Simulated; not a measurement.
# NiMo2Si2, r2SCAN: a self-consistent calculation at fixed positions

Program: an electronic-structure code (development build), plane waves with its own PAW datasets. The cell is a known structure type with other elements put in, then strained and with its atoms displaced. It was generated, and needn't be a real material.

## Input

Lengths are in Å, energies in eV and positions fractional. Keys for the starting density, mixing and convergence are left out.

```yaml
crystal:
  lattice:
    - [0.022344, -0.051424, 3.523647]
    - [3.989503, -2.564355, 1.823451]
    - [3.97424, 2.575358, -1.773775]
  atoms:
    - { symbol: Ni, position: [0.982828, 0.000398, 0.979906] }
    - { symbol: Mo, position: [0.486557, 0.714943, 0.705904] }
    - { symbol: Mo, position: [0.493487, 0.308464, 0.303781] }
    - { symbol: Si, position: [0.78802, 0.693002, 0.30812] }
    - { symbol: Si, position: [0.211694, 0.312787, 0.701837] }
kpoints:
  mp_grid: { grid: [6, 4, 4], shift: [0.5, 0.5, 0.5] }
magnetization:
  spin_polarized: false
scf:
  occupations: { method: cold, width: 0.0361 }
  lower_state_search: "off"
hamiltonian:
  pseudopotentials: { kind: paw }
  xc: r2scan
basis:
  ecutwfc: 500
```

## Result

- Free energy: -17058.6706 eV per cell, -3411.7341 eV per atom (its zero depends on the PAW datasets)
- Energy extrapolated to zero smearing: -17058.6706 eV per cell
- Valence electrons: 54
- k-points at the start of the run: 48
- Spin: not polarised

Electrons near each atom are the smooth valence density's integral over a sphere (radii in Å: Ni 1.38, Mo 1.40, Si 1.40). The spheres may overlap, only waves up to 11 Å⁻¹ are summed, and the values aren't ionic charges.

| Atom | Electrons |
|---|---|
| Ni 1 | 18.00 |
| Mo 2 | 12.55 |
| Mo 3 | 12.59 |
| Si 4 | 4.23 |
| Si 5 | 4.29 |

Long-wave Fourier components of the smooth valence density, as its integral over the cell times exp(-iG·r), in electrons:

| h k l | d, Å | Re | Im |
|---|---|---|---|
| 0 0 1 | 4.293 | 7.78 | 2.20 |
| 0 1 0 | 4.281 | 8.01 | 0.42 |
| 0 1 1 | 3.982 | 3.01 | 3.39 |
| 1 1 0 | 3.236 | 16.6 | 1.48 |
| 1 0 -1 | 3.206 | 16.1 | 0.11 |
| 1 1 -1 | 2.936 | -0.46 | -0.56 |
| 1 0 0 | 2.857 | -0.74 | 0.53 |
| 0 1 -1 | 2.543 | 24.1 | -2.17 |
| 1 2 0 | 2.373 | 21.6 | 0.41 |
| 0 1 2 | 2.356 | 20.1 | 1.77 |
| 1 0 -2 | 2.353 | 21.4 | -0.52 |
| 0 2 1 | 2.350 | 20.0 | -0.12 |
| 1 1 1 | 2.335 | 20.7 | 2.31 |
| 1 -1 -1 | 2.308 | 20.9 | 1.36 |

This state isn't known to be the ground state.
